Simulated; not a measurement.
# In3La, a composed functional: a self-consistent calculation at fixed positions

Program: an electronic-structure code (development build), plane waves with its own PAW datasets. The cell is a known structure type with other elements put in, then strained and with its atoms displaced. It was generated, and needn't be a real material.

## Input

Lengths are in Å, energies in eV and positions fractional. Keys for the starting density, mixing and convergence are left out.

```yaml
crystal:
  lattice:
    - [4.602145, 0.023436, 0.031716]
    - [0.023436, 4.734186, 0.079691]
    - [0.031716, 0.079691, 4.72173]
  atoms:
    - { symbol: In, position: [0.061622, 0.518301, 0.541429] }
    - { symbol: In, position: [0.379116, 0.974142, 0.547627] }
    - { symbol: In, position: [0.454303, 0.530901, 0.949922] }
    - { symbol: La, position: [0.101726, 0.955442, 0.050304] }
kpoints:
  mp_grid: { grid: [4, 4, 4], shift: [0.0, 0.5, 0.5] }
magnetization:
  spin_polarized: false
scf:
  occupations: { method: gaussian, width: 0.0941 }
  lower_state_search: "off"
hamiltonian:
  pseudopotentials: { kind: paw }
  xc: { exchange: slater, correlation: lyp }
basis:
  ecutwfc: 420
```

## Result

- Free energy: -22197.7665 eV per cell, -5549.4416 eV per atom (its zero depends on the PAW datasets)
- Energy extrapolated to zero smearing: -22197.7599 eV per cell
- Valence electrons: 50
- k-points at the start of the run: 32
- Spin: not polarised

Electrons near each atom are the smooth valence density's integral over a sphere (radii in Å: In 1.40, La 1.40). The spheres may overlap, only waves up to 11 Å⁻¹ are summed, and the values aren't ionic charges.

| Atom | Electrons |
|---|---|
| In 1 | 11.67 |
| In 2 | 11.85 |
| In 3 | 11.72 |
| La 4 | 8.56 |

Long-wave Fourier components of the smooth valence density, as its integral over the cell times exp(-iG·r), in electrons:

| h k l | d, Å | Re | Im |
|---|---|---|---|
| 0 1 0 | 4.732 | -3.22 | 6.76 |
| 0 0 1 | 4.719 | -3.14 | 6.51 |
| 1 0 0 | 4.602 | -2.13 | -17.7 |
| 0 1 1 | 3.399 | -3.94 | -3.03 |
| 1 0 1 | 3.317 | -3.31 | 0.10 |
| 1 1 0 | 3.315 | 0.39 | -3.51 |
| 0 1 -1 | 3.287 | -2.53 | 4.12 |
| 1 -1 0 | 3.283 | -4.70 | -2.35 |
| 1 0 -1 | 3.273 | -7.91 | 6.76 |
| 1 1 1 | 2.756 | 19.6 | -0.10 |
| 1 -1 -1 | 2.713 | 20.5 | 4.62 |
| 1 -1 1 | 2.678 | 17.9 | 0.44 |
| 1 1 -1 | 2.671 | 18.5 | 3.08 |
| 0 2 0 | 2.366 | 18.6 | -0.40 |

This state isn't known to be the ground state.
